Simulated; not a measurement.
# Cd2Au2S3Cs2, PBE: a self-consistent calculation at fixed positions

Program: an electronic-structure code (development build), plane waves with its own PAW datasets. The cell is a crystal's, with a point defect. It was generated, and needn't be a real material.

## Input

Lengths are in Å, energies in eV and positions fractional. Keys for the starting density, mixing and convergence are left out.

```yaml
crystal:
  lattice:
    - [6.848531, 0.18995, -0.020411]
    - [3.221499, -7.071746, -0.248842]
    - [0.018717, -0.204998, -6.140944]
  atoms:
    - { symbol: Cd, position: [0.758941, 0.994165, 0.491831] }
    - { symbol: Cd, position: [0.274707, 0.013043, 0.502772] }
    - { symbol: Au, position: [0.500223, 0.98895, 0.994706] }
    - { symbol: Au, position: [0.981938, 0.00991, 0.983128] }
    - { symbol: S, position: [0.592669, 0.740673, 0.753414] }
    - { symbol: S, position: [0.886261, 0.262619, 0.713746] }
    - { symbol: S, position: [0.148053, 0.778782, 0.295387] }
    - { symbol: Cs, position: [0.220069, 0.505424, 0.799935] }
    - { symbol: Cs, position: [0.750934, 0.488866, 0.218368] }
kpoints:
  mp_grid: { grid: [3, 3, 3], shift: [0.0, 0.0, 0.5] }
magnetization:
  spin_polarized: false
scf:
  occupations: { method: cold, width: 0.0179 }
  lower_state_search: "off"
hamiltonian:
  pseudopotentials: { kind: paw }
  xc: pbe
total_charge: -1
basis:
  ecutwfc: 420
```

## Result

- Free energy: -56851.6253 eV per cell, -6316.8473 eV per atom (its zero depends on the PAW datasets)
- Energy extrapolated to zero smearing: -56851.6252 eV per cell
- Valence electrons: 115
- k-points at the start of the run: 14
- Spin: not polarised

Electrons near each atom are the smooth valence density's integral over a sphere (radii in Å: Cd 1.40, Au 1.40, S 1.32, Cs 1.40). The spheres may overlap, only waves up to 11 Å⁻¹ are summed, and the values aren't ionic charges.

| Atom | Electrons |
|---|---|
| Cd 1 | 18.56 |
| Cd 2 | 18.58 |
| Au 3 | 17.76 |
| Au 4 | 17.82 |
| S 5 | 5.29 |
| S 6 | 5.27 |
| S 7 | 5.25 |
| Cs 8 | 6.70 |
| Cs 9 | 6.71 |

Long-wave Fourier components of the smooth valence density, as its integral over the cell times exp(-iG·r), in electrons:

| h k l | d, Å | Re | Im |
|---|---|---|---|
| 0 1 0 | 7.146 | 57.5 | 4.23 |
| 1 0 0 | 6.310 | 1.88 | 4.36 |
| 0 0 1 | 6.131 | -1.34 | 6.64 |
| 1 1 0 | 6.039 | 0.41 | -6.02 |
| 0 1 1 | 4.815 | -1.82 | 0.96 |
| 0 1 -1 | 4.506 | -8.85 | 0.49 |
| 1 0 -1 | 4.445 | -2.40 | 2.26 |
| 1 1 1 | 4.382 | 1.55 | -3.29 |
| 1 0 1 | 4.351 | 2.70 | 0.48 |
| 1 1 -1 | 4.227 | 1.53 | 3.16 |
| 1 -1 0 | 4.017 | -4.47 | 6.32 |
| 1 2 0 | 3.810 | -5.99 | -1.14 |
| 0 2 0 | 3.573 | 54.0 | 0.23 |
| 1 -1 -1 | 3.442 | 14.0 | 1.60 |

This state isn't known to be the ground state.
